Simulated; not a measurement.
# Cs2Ni2Cl6, PBE: a self-consistent calculation at fixed positions

Program: an electronic-structure code (development build), plane waves with its own PAW datasets. The cell matches entry 1562945 of the Crystallography Open Database, at 1.019 times its volume per atom.

## Input

Lengths are in Å, energies in eV and positions fractional. Keys for the starting density, mixing and convergence are left out.

```yaml
crystal:
  lattice:
    - [3.581422, 6.203203, 0.0]
    - [-3.581422, 6.203203, 0.0]
    - [0.0, 0.0, 5.945307]
  atoms:
    - { symbol: Cs, position: [0.3333, 0.3334, 0.75] }
    - { symbol: Cs, position: [0.6666, 0.6667, 0.25] }
    - { symbol: Ni, position: [0.0, 0.0, 0.0] }
    - { symbol: Ni, position: [0.0, 0.0, 0.5] }
    - { symbol: Cl, position: [0.15432, 0.15432, 0.25] }
    - { symbol: Cl, position: [0.84568, 0.30864, 0.75] }
    - { symbol: Cl, position: [0.69136, 0.15432, 0.25] }
    - { symbol: Cl, position: [0.84568, 0.84568, 0.75] }
    - { symbol: Cl, position: [0.15432, 0.69136, 0.25] }
    - { symbol: Cl, position: [0.30864, 0.84568, 0.75] }
kpoints:
  mp_grid: { grid: [3, 3, 3], shift: [0.0, 0.0, 0.0] }
magnetization:
  spin_polarized: false
scf:
  occupations: { method: fermi_dirac }
  lower_state_search: "off"
hamiltonian:
  pseudopotentials: { kind: paw }
  xc: pbe
basis:
  ecutwfc: 420
```

## Result

- Free energy: -29508.9628 eV per cell, -2950.8963 eV per atom (its zero depends on the PAW datasets)
- Energy extrapolated to zero smearing: -29508.7524 eV per cell
- Valence electrons: 96
- k-points at the start of the run: 8
- Spin: not polarised

Electrons near each atom are the smooth valence density's integral over a sphere (radii in Å: Cs 1.40, Ni 1.38, Cl 1.28). The spheres may overlap, only waves up to 11 Å⁻¹ are summed, and the values aren't ionic charges.

| Atom | Electrons |
|---|---|
| Cs 1 | 6.70 |
| Cs 2 | 6.70 |
| Ni 3 | 17.38 |
| Ni 4 | 17.38 |
| Cl 5 | 6.22 |
| Cl 6 | 6.22 |
| Cl 7 | 6.22 |
| Cl 8 | 6.22 |
| Cl 9 | 6.22 |
| Cl 10 | 6.22 |

Long-wave Fourier components of the smooth valence density, as its integral over the cell times exp(-iG·r), in electrons:

| h k l | d, Å | Re | Im |
|---|---|---|---|
| 0 1 0 | 6.203 | 35.8 | 0.00 |
| 1 0 0 | 6.203 | 35.8 | 0.00 |
| 1 1 0 | 6.203 | 35.8 | 0.00 |
| 0 1 1 | 4.292 | 1.54 | 0.00 |
| 0 1 -1 | 4.292 | -1.54 | 0.00 |
| 1 0 1 | 4.292 | 1.54 | 0.00 |
| 1 0 -1 | 4.292 | -1.54 | 0.00 |
| 1 1 1 | 4.292 | -1.55 | 0.00 |
| 1 1 -1 | 4.292 | 1.55 | 0.00 |
| 1 -1 0 | 3.581 | 28.8 | 0.01 |
| 1 2 0 | 3.581 | 28.8 | 0.00 |
| 2 1 0 | 3.581 | 28.8 | 0.00 |
| 0 2 0 | 3.102 | 13.5 | 0.00 |
| 2 0 0 | 3.102 | 13.5 | 0.00 |

This state isn't known to be the ground state.
